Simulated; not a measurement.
# HfLi2F6, a composed functional: a self-consistent calculation at fixed positions

Program: an electronic-structure code (development build), plane waves with its own PAW datasets. The cell matches entry 4331655 of the Crystallography Open Database, at 0.987 times its volume per atom.

## Input

Lengths are in Å, energies in eV and positions fractional. Keys for the starting density, mixing and convergence are left out.

```yaml
crystal:
  lattice:
    - [2.476409, 4.289263, 0.0]
    - [-2.476409, 4.289263, 0.0]
    - [0.0, 0.0, 4.624375]
  atoms:
    - { symbol: Hf, position: [0.0, 0.0, 0.0] }
    - { symbol: Li, position: [0.3333, 0.3334, 0.5] }
    - { symbol: Li, position: [0.6667, 0.6666, 0.5] }
    - { symbol: F, position: [0.0, 0.3278, 0.2554] }
    - { symbol: F, position: [0.6722, 0.0, 0.2554] }
    - { symbol: F, position: [0.3278, 0.6722, 0.2554] }
    - { symbol: F, position: [0.6722, 0.3278, 0.7446] }
    - { symbol: F, position: [0.3278, 0.0, 0.7446] }
    - { symbol: F, position: [0.0, 0.6722, 0.7446] }
kpoints:
  mp_grid: { grid: [4, 4, 4], shift: [0.0, 0.0, 0.5] }
magnetization:
  spin_polarized: false
scf:
  occupations: { method: fermi_dirac }
  lower_state_search: "off"
hamiltonian:
  pseudopotentials: { kind: paw }
  xc: { exchange: r2scan, correlation: pbe }
basis:
  ecutwfc: 500
```

## Result

- Free energy: -21015.8530 eV per cell, -2335.0948 eV per atom (its zero depends on the PAW datasets)
- Energy extrapolated to zero smearing: -21015.8530 eV per cell
- Valence electrons: 74
- k-points at the start of the run: 20
- Spin: not polarised

Electrons near each atom are the smooth valence density's integral over a sphere (radii in Å: Hf 1.40, Li 1.40, F 0.96). The spheres may overlap, only waves up to 11 Å⁻¹ are summed, and the values aren't ionic charges.

| Atom | Electrons |
|---|---|
| Hf 1 | 24.40 |
| Li 2 | 3.47 |
| Li 3 | 3.47 |
| F 4 | 6.81 |
| F 5 | 6.81 |
| F 6 | 6.81 |
| F 7 | 6.81 |
| F 8 | 6.81 |
| F 9 | 6.81 |

Long-wave Fourier components of the smooth valence density, as its integral over the cell times exp(-iG·r), in electrons:

| h k l | d, Å | Re | Im |
|---|---|---|---|
| 0 0 1 | 4.624 | 15.3 | 0.00 |
| 0 1 0 | 4.289 | 19.1 | 0.00 |
| 1 0 0 | 4.289 | 19.1 | 0.00 |
| 1 1 0 | 4.289 | 19.1 | 0.00 |
| 0 1 1 | 3.145 | 19.6 | 0.00 |
| 0 1 -1 | 3.145 | 19.6 | 0.00 |
| 1 0 1 | 3.145 | 19.6 | 0.00 |
| 1 0 -1 | 3.145 | 19.6 | 0.00 |
| 1 1 1 | 3.145 | 19.6 | 0.00 |
| 1 1 -1 | 3.145 | 19.6 | 0.00 |
| 1 2 0 | 2.476 | 3.78 | 0.00 |
| 1 -1 0 | 2.476 | 3.78 | 0.00 |
| 2 1 0 | 2.476 | 3.78 | 0.00 |
| 0 0 2 | 2.312 | -10.3 | 0.00 |

This state isn't known to be the ground state.
